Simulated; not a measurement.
# W4Te8, r2SCAN +U: a self-consistent calculation at fixed positions

Program: an electronic-structure code (development build), plane waves with its own PAW datasets. The cell is strained, with displaced atoms. It was generated, and needn't be a real material.

## Input

Lengths are in Å, energies in eV and positions fractional. Keys for the starting density, mixing and convergence are left out.

```yaml
crystal:
  lattice:
    - [6.230001, -0.004883, 0.001301]
    - [-0.002718, 3.464625, 0.001693]
    - [0.002913, 0.006815, 13.973907]
  atoms:
    - { symbol: W, position: [0.552009, 0.943912, 0.973315] }
    - { symbol: W, position: [0.42793, 0.539492, 0.486235] }
    - { symbol: W, position: [0.891024, 0.555026, 0.992372] }
    - { symbol: W, position: [0.102662, 0.975407, 0.52215] }
    - { symbol: Te, position: [0.270727, 0.556652, 0.079255] }
    - { symbol: Te, position: [0.652591, 0.971838, 0.595867] }
    - { symbol: Te, position: [0.336457, 0.03952, 0.346764] }
    - { symbol: Te, position: [0.62394, 0.538877, 0.840634] }
    - { symbol: Te, position: [0.871576, 0.424666, 0.371435] }
    - { symbol: Te, position: [0.155872, 0.9865, 0.889823] }
    - { symbol: Te, position: [0.753675, 0.954881, 0.12683] }
    - { symbol: Te, position: [0.126979, 0.524444, 0.64312] }
kpoints:
  mp_grid: { grid: [3, 5, 2], shift: [0.5, 0.0, 0.0] }
magnetization:
  spin_polarized: false
scf:
  occupations: { method: fermi_dirac, width: 0.0558 }
  lower_state_search: "off"
hamiltonian:
  pseudopotentials: { kind: paw }
  xc: r2scan
  hubbard: { projectors: atomic, sites: [{ species: W, l: d, u_eff: 0.93 }] }
basis:
  ecutwfc: 500
```

## Result

- Free energy: -97539.4998 eV per cell, -8128.2917 eV per atom (its zero depends on the PAW datasets)
- Energy extrapolated to zero smearing: -97539.4811 eV per cell
- Valence electrons: 184
- k-points at the start of the run: 16
- Spin: not polarised

Electrons near each atom are the smooth valence density's integral over a sphere (radii in Å: W 1.40, Te 1.40). The spheres may overlap, only waves up to 11 Å⁻¹ are summed, and the values aren't ionic charges.

| Atom | Electrons |
|---|---|
| W 1 | 12.99 |
| W 2 | 12.62 |
| W 3 | 12.79 |
| W 4 | 12.82 |
| Te 5 | 14.26 |
| Te 6 | 14.25 |
| Te 7 | 14.22 |
| Te 8 | 14.43 |
| Te 9 | 14.02 |
| Te 10 | 14.27 |
| Te 11 | 14.40 |
| Te 12 | 14.54 |

Eigenvalues of the Hubbard occupation matrices (for one spin):

- W 1 5d: 0.58 0.67 0.71 0.73 0.80
- W 2 5d: 0.56 0.61 0.71 0.72 0.77
- W 3 5d: 0.58 0.67 0.70 0.71 0.79
- W 4 5d: 0.59 0.61 0.69 0.74 0.79

Long-wave Fourier components of the smooth valence density, as the integral over the cell of the density times exp(-iG·r), in electrons:

| h k l | d, Å | Re | Im |
|---|---|---|---|
| 0 0 1 | 13.974 | 2.74 | 5.06 |
| 0 0 2 | 6.987 | 48.1 | 5.12 |
| 1 0 0 | 6.230 | -2.71 | -3.07 |
| 1 0 1 | 5.691 | -2.44 | 13.8 |
| 1 0 -1 | 5.689 | -4.11 | 13.7 |
| 0 0 3 | 4.658 | 8.94 | 5.95 |
| 1 0 2 | 4.651 | 2.24 | -10.1 |
| 1 0 -2 | 4.649 | -4.52 | 1.39 |
| 1 0 3 | 3.731 | 10.9 | -2.11 |
| 1 0 -3 | 3.730 | 10.8 | -4.12 |
| 0 0 4 | 3.494 | -37.0 | -18.3 |
| 0 1 0 | 3.465 | 1.48 | 15.5 |
| 0 1 1 | 3.364 | -7.89 | 6.53 |
| 0 1 -1 | 3.362 | 6.51 | 17.1 |

This state isn't known to be the ground state.
